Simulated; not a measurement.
# Sr2, PBE: a self-consistent calculation at fixed positions

Program: an electronic-structure code (development build), plane waves with its own PAW datasets. The system is an isolated atom, molecule or cluster in a periodic box.

## Input

Lengths are in Å, energies in eV and positions fractional. Keys for the starting density, mixing and convergence are left out.

```yaml
crystal:
  lattice:
    - [8.692403, 0.0, 0.0]
    - [0.0, 11.953005, 0.0]
    - [0.0, 0.0, 7.332442]
  atoms:
    - { symbol: Sr, position: [0.148054, 0.184203, 0.329404] }
    - { symbol: Sr, position: [0.986372, 0.853749, 0.335119] }
kpoints:
  mp_grid: { grid: [1, 1, 1], shift: [0.0, 0.0, 0.0] }
magnetization:
  spin_polarized: false
scf:
  occupations: { method: fermi_dirac }
  lower_state_search: "off"
hamiltonian:
  pseudopotentials: { kind: paw }
  xc: pbe
basis:
  ecutwfc: 420
```

## Result

- Free energy: -7085.8212 eV per cell, -3542.9106 eV per atom (its zero depends on the PAW datasets)
- Energy extrapolated to zero smearing: -7085.8125 eV per cell
- Valence electrons: 20
- k-points at the start of the run: 1
- Spin: not polarised

Electrons near each atom are the smooth valence density's integral over a sphere (radii in Å: Sr 1.40). The spheres may overlap, only waves up to 11 Å⁻¹ are summed, and the values aren't ionic charges.

| Atom | Electrons |
|---|---|
| Sr 1 | 7.87 |
| Sr 2 | 7.87 |

Long-wave Fourier components of the smooth valence density, as its integral over the cell times exp(-iG·r), in electrons:

| h k l | d, Å | Re | Im |
|---|---|---|---|
| 0 1 0 | 11.953 | 9.34 | -1.12 |
| 1 0 0 | 8.692 | 13.9 | -6.22 |
| 0 0 1 | 7.332 | -8.06 | -14.2 |
| 1 1 0 | 7.030 | 0.41 | -0.25 |
| 1 -1 0 | 7.030 | 13.5 | -4.22 |
| 0 1 1 | 6.250 | -4.83 | -6.54 |
| 0 1 -1 | 6.250 | -2.97 | 7.06 |
| 0 2 0 | 5.976 | -7.21 | 1.75 |
| 1 0 1 | 5.605 | -10.5 | -7.66 |
| 1 0 -1 | 5.605 | -1.20 | 12.7 |
| 1 1 1 | 5.074 | -0.63 | -0.35 |
| 1 1 -1 | 5.074 | 0.01 | 0.23 |
| 1 -1 1 | 5.074 | -8.75 | -8.16 |
| 1 -1 -1 | 5.074 | -2.59 | 11.9 |

This state isn't known to be the ground state.
